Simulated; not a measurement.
# Cl12W2Fe2, r2SCAN: a self-consistent calculation at fixed positions

Program: an electronic-structure code (development build), plane waves with its own PAW datasets. The cell is a known structure type with other elements put in, at an estimated volume. It was generated, and needn't be a real material.

## Input

Lengths are in Å, energies in eV and positions fractional. Keys for the starting density, mixing and convergence are left out.

```yaml
crystal:
  lattice:
    - [3.11264121, 5.39124891, 0.0]
    - [-3.11264121, 5.39124891, 0.0]
    - [0.0, 0.0, 11.68753561]
  atoms:
    - { symbol: Cl, position: [0.3358, 0.9756, 0.6303] }
    - { symbol: Cl, position: [0.6886, 0.3358, 0.6303] }
    - { symbol: Cl, position: [0.9756, 0.6886, 0.6303] }
    - { symbol: Cl, position: [0.6886, 0.9756, 0.8697] }
    - { symbol: Cl, position: [0.9756, 0.3358, 0.8697] }
    - { symbol: Cl, position: [0.3358, 0.6886, 0.8697] }
    - { symbol: Cl, position: [0.6642, 0.0244, 0.3697] }
    - { symbol: Cl, position: [0.3114, 0.6642, 0.3697] }
    - { symbol: Cl, position: [0.0244, 0.3114, 0.3697] }
    - { symbol: Cl, position: [0.3114, 0.0244, 0.1303] }
    - { symbol: Cl, position: [0.0244, 0.6642, 0.1303] }
    - { symbol: Cl, position: [0.6642, 0.3114, 0.1303] }
    - { symbol: W, position: [0.6667, 0.6666, 0.75] }
    - { symbol: W, position: [0.3333, 0.3334, 0.25] }
    - { symbol: Fe, position: [0.0, 0.0, 0.75] }
    - { symbol: Fe, position: [0.0, 0.0, 0.25] }
kpoints:
  mp_grid: { grid: [4, 4, 2], shift: [0.0, 0.0, 0.0] }
magnetization:
  spin_polarized: false
scf:
  occupations: { method: fermi_dirac, width: 0.081 }
  lower_state_search: "off"
hamiltonian:
  pseudopotentials: { kind: paw }
  xc: r2scan
basis:
  ecutwfc: 500
```

## Result

- Free energy: -42780.4396 eV per cell, -2673.7775 eV per atom (its zero depends on the PAW datasets)
- Energy extrapolated to zero smearing: -42780.1654 eV per cell
- Valence electrons: 144
- k-points at the start of the run: 14
- Spin: not polarised

Electrons near each atom are the smooth valence density's integral over a sphere (radii in Å: Cl 1.28, W 1.40, Fe 1.40). The spheres may overlap, only waves up to 11 Å⁻¹ are summed, and the values aren't ionic charges.

| Atom | Electrons |
|---|---|
| Cl 1 | 6.23 |
| Cl 2 | 6.23 |
| Cl 3 | 6.22 |
| Cl 4 | 6.23 |
| Cl 5 | 6.23 |
| Cl 6 | 6.22 |
| Cl 7 | 6.23 |
| Cl 8 | 6.23 |
| Cl 9 | 6.22 |
| Cl 10 | 6.23 |
| Cl 11 | 6.23 |
| Cl 12 | 6.22 |
| W 13 | 12.19 |
| W 14 | 12.19 |
| Fe 15 | 15.30 |
| Fe 16 | 15.30 |

Long-wave Fourier components of the smooth valence density, as its integral over the cell times exp(-iG·r), in electrons:

| h k l | d, Å | Re | Im |
|---|---|---|---|
| 0 0 2 | 5.844 | -56.0 | 0.00 |
| 0 1 0 | 5.391 | 19.3 | 0.00 |
| 1 0 0 | 5.391 | 19.4 | 0.00 |
| 1 1 0 | 5.391 | 19.4 | 0.00 |
| 0 1 1 | 4.896 | -21.5 | 0.00 |
| 0 1 -1 | 4.896 | 21.5 | 0.00 |
| 1 0 1 | 4.896 | -21.6 | 0.00 |
| 1 0 -1 | 4.896 | 21.6 | 0.00 |
| 1 1 1 | 4.896 | 21.6 | 0.00 |
| 1 1 -1 | 4.896 | -21.6 | 0.00 |
| 0 1 2 | 3.962 | -16.6 | 0.00 |
| 0 1 -2 | 3.962 | -16.6 | 0.00 |
| 1 0 2 | 3.962 | -16.6 | 0.00 |
| 1 0 -2 | 3.962 | -16.6 | 0.00 |

This state isn't known to be the ground state.
